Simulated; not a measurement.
# Sr2Mg2F8, a composed functional: a self-consistent calculation at fixed positions

Program: an electronic-structure code (development build), plane waves with its own PAW datasets. The cell is a known structure type with other elements put in, then strained and with its atoms displaced. It was generated, and needn't be a real material.

## Input

Lengths are in Å, energies in eV and positions fractional. Keys for the starting density, mixing and convergence are left out.

```yaml
crystal:
  lattice:
    - [4.078426, -0.006957, -0.01119]
    - [2.051446, -7.150944, 0.017574]
    - [0.015779, 0.018581, -5.747027]
  atoms:
    - { symbol: Sr, position: [0.856, 0.284509, 0.486339] }
    - { symbol: Sr, position: [0.145229, 0.711277, 0.971206] }
    - { symbol: Mg, position: [0.421258, 0.167688, 0.014906] }
    - { symbol: Mg, position: [0.576423, 0.842988, 0.506221] }
    - { symbol: F, position: [0.309514, 0.388634, 0.182625] }
    - { symbol: F, position: [0.672415, 0.602852, 0.694402] }
    - { symbol: F, position: [0.322811, 0.315797, 0.740115] }
    - { symbol: F, position: [0.648814, 0.678044, 0.218984] }
    - { symbol: F, position: [0.461568, 0.065084, 0.320403] }
    - { symbol: F, position: [0.552313, 0.955018, 0.803964] }
    - { symbol: F, position: [0.922868, 0.156181, 0.00906] }
    - { symbol: F, position: [0.071763, 0.853261, 0.493314] }
kpoints:
  mp_grid: { grid: [5, 3, 3], shift: [0.5, 0.5, 0.0] }
magnetization:
  spin_polarized: false
scf:
  occupations: { method: fermi_dirac }
  lower_state_search: "off"
hamiltonian:
  pseudopotentials: { kind: paw }
  xc: { exchange: r2scan, correlation: pbe }
basis:
  ecutwfc: 500
```

## Result

- Free energy: -17464.5988 eV per cell, -1455.3832 eV per atom (its zero depends on the PAW datasets)
- Energy extrapolated to zero smearing: -17464.5988 eV per cell
- Valence electrons: 96
- k-points at the start of the run: 23
- Spin: not polarised

Electrons near each atom are the smooth valence density's integral over a sphere (radii in Å: Sr 1.40, Mg 1.40, F 0.96). The spheres may overlap, only waves up to 11 Å⁻¹ are summed, and the values aren't ionic charges.

| Atom | Electrons |
|---|---|
| Sr 1 | 7.92 |
| Sr 2 | 7.92 |
| Mg 3 | 10.36 |
| Mg 4 | 9.96 |
| F 5 | 6.80 |
| F 6 | 6.77 |
| F 7 | 6.80 |
| F 8 | 6.78 |
| F 9 | 6.83 |
| F 10 | 6.82 |
| F 11 | 6.78 |
| F 12 | 6.78 |

Long-wave Fourier components of the smooth valence density, as its integral over the cell times exp(-iG·r), in electrons:

| h k l | d, Å | Re | Im |
|---|---|---|---|
| 0 1 0 | 7.147 | 9.93 | -1.85 |
| 0 0 1 | 5.747 | 0.60 | 0.13 |
| 0 1 -1 | 4.493 | 0.50 | -11.1 |
| 0 1 1 | 4.465 | -4.64 | -11.9 |
| 1 1 0 | 3.925 | -17.2 | 0.61 |
| 1 0 0 | 3.918 | -18.9 | -0.30 |
| 0 2 0 | 3.574 | -16.7 | -0.90 |
| 1 0 1 | 3.248 | -2.29 | -10.8 |
| 1 1 1 | 3.247 | 0.76 | 12.0 |
| 1 1 -1 | 3.236 | -1.15 | 12.8 |
| 1 0 -1 | 3.227 | 2.39 | -11.2 |
| 1 2 0 | 3.104 | 2.44 | 3.95 |
| 1 -1 0 | 3.093 | 4.36 | 1.12 |
| 0 2 -1 | 3.044 | 3.28 | -22.8 |

This state isn't known to be the ground state.
